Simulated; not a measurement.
# Ge2YZn2, PBE: a self-consistent calculation at fixed positions

Program: an electronic-structure code (development build), plane waves with its own PAW datasets. The cell is a known structure type with other elements put in, then strained and with its atoms displaced. It was generated, and needn't be a real material.

## Input

Lengths are in Å, energies in eV and positions fractional. Keys for the starting density, mixing and convergence are left out.

```yaml
crystal:
  lattice:
    - [0.05421, 4.112626, -0.027775]
    - [4.143451, 0.05421, 0.002393]
    - [2.095747, 2.119209, -5.264645]
  atoms:
    - { symbol: Ge, position: [0.460582, 0.464585, 0.155437] }
    - { symbol: Ge, position: [0.6118, 0.503337, 0.796088] }
    - { symbol: "Y", position: [0.928037, 0.946142, 0.043534] }
    - { symbol: Zn, position: [0.796356, 0.26085, 0.496478] }
    - { symbol: Zn, position: [0.23708, 0.787551, 0.488513] }
kpoints:
  mp_grid: { grid: [5, 5, 4], shift: [0.0, 0.5, 0.5] }
magnetization:
  spin_polarized: false
scf:
  occupations: { method: cold, width: 0.0497 }
  lower_state_search: "off"
hamiltonian:
  pseudopotentials: { kind: paw }
  xc: pbe
basis:
  ecutwfc: 420
```

## Result

- Free energy: -19075.4340 eV per cell, -3815.0868 eV per atom (its zero depends on the PAW datasets)
- Energy extrapolated to zero smearing: -19075.4340 eV per cell
- Valence electrons: 63
- k-points at the start of the run: 50
- Spin: not polarised

Electrons near each atom are the smooth valence density's integral over a sphere (radii in Å: Ge 1.40, Y 1.40, Zn 1.40). The spheres may overlap, only waves up to 11 Å⁻¹ are summed, and the values aren't ionic charges.

| Atom | Electrons |
|---|---|
| Ge 1 | 13.69 |
| Ge 2 | 13.66 |
| Y 3 | 9.06 |
| Zn 4 | 11.43 |
| Zn 5 | 11.31 |

Long-wave Fourier components of the smooth valence density, as its integral over the cell times exp(-iG·r), in electrons:

| h k l | d, Å | Re | Im |
|---|---|---|---|
| 0 0 1 | 5.252 | -2.68 | -1.66 |
| 0 1 0 | 3.855 | -13.8 | -0.19 |
| 0 1 1 | 3.852 | -5.76 | -2.37 |
| 1 0 1 | 3.846 | -14.7 | 2.80 |
| 1 0 0 | 3.811 | -9.49 | 6.98 |
| 1 1 1 | 2.957 | 4.80 | 6.49 |
| 1 -1 0 | 2.881 | 5.90 | -5.89 |
| 1 0 2 | 2.684 | 12.0 | -0.17 |
| 0 1 -1 | 2.676 | -3.75 | 3.23 |
| 0 1 2 | 2.672 | 13.9 | 2.86 |
| 1 0 -1 | 2.648 | 1.32 | 3.15 |
| 0 0 2 | 2.626 | 8.40 | -4.31 |
| 1 1 2 | 2.586 | 17.7 | -1.69 |
| 1 1 0 | 2.567 | 32.2 | -2.75 |

This state isn't known to be the ground state.
